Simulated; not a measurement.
# Pu, PBE0: a self-consistent calculation at fixed positions

Program: an electronic-structure code (development build), plane waves with its own PAW datasets. The cell is a known structure type with other elements put in, at an estimated volume. It was generated, and needn't be a real material.

## Input

Lengths are in Å, energies in eV and positions fractional. Keys for the starting density, mixing and convergence are left out.

```yaml
crystal:
  lattice:
    - [-1.92843, 1.92843, 1.92843]
    - [1.92843, -1.92843, 1.92843]
    - [1.92843, 1.92843, -1.92843]
  atoms:
    - { symbol: Pu, position: [0.0, 0.0, 0.0] }
kpoints:
  mp_grid: { grid: [4, 4, 4], shift: [0, 0, 0] }
magnetization:
  spin_polarized: false
scf:
  occupations: { method: fermi_dirac, width: 0.0133 }
hamiltonian:
  pseudopotentials: { kind: paw }
  xc: pbe0
basis:
  ecutwfc: 420
```

## Result

The hybrid ran on the mesh above. Its free energy and density were then corrected to a 7×7×7 mesh, by adding the change that a PBE run showed between the two meshes.

- Free energy: -15062.2884 eV per cell, -15062.2884 eV per atom (its zero depends on the PAW datasets)
- Valence electrons: 16
- Spin: not polarised

Electrons near each atom are the smooth valence density's integral over a sphere (radii in Å: Pu 1.40). The spheres may overlap, only waves up to 11 Å⁻¹ are summed, and the values aren't ionic charges.

| Atom | Electrons |
|---|---|
| Pu 1 | 13.29 |

Long-wave Fourier components of the smooth valence density, as the integral over the cell of the density times exp(-iG·r), in electrons:

| h k l | d, Å | Re | Im |
|---|---|---|---|
| 0 0 1 | 2.727 | 6.42 | 0.00 |
| 0 1 0 | 2.727 | 6.42 | 0.00 |
| 0 1 -1 | 2.727 | 6.42 | 0.00 |
| 1 0 0 | 2.727 | 6.42 | 0.00 |
| 1 0 -1 | 2.727 | 6.42 | 0.00 |
| 1 -1 0 | 2.727 | 6.42 | 0.00 |
| 1 1 -1 | 1.928 | 3.24 | 0.00 |
| 1 -1 1 | 1.928 | 3.24 | 0.00 |
| 1 -1 -1 | 1.928 | 3.24 | 0.00 |
| 0 1 1 | 1.575 | 1.52 | 0.00 |
| 0 1 -2 | 1.575 | 1.52 | 0.00 |
| 0 2 -1 | 1.575 | 1.52 | 0.00 |
| 1 0 1 | 1.575 | 1.52 | 0.00 |
| 1 0 -2 | 1.575 | 1.52 | 0.00 |

A later search on this cell and these settings reached a lower state, so the state above isn't the ground state.
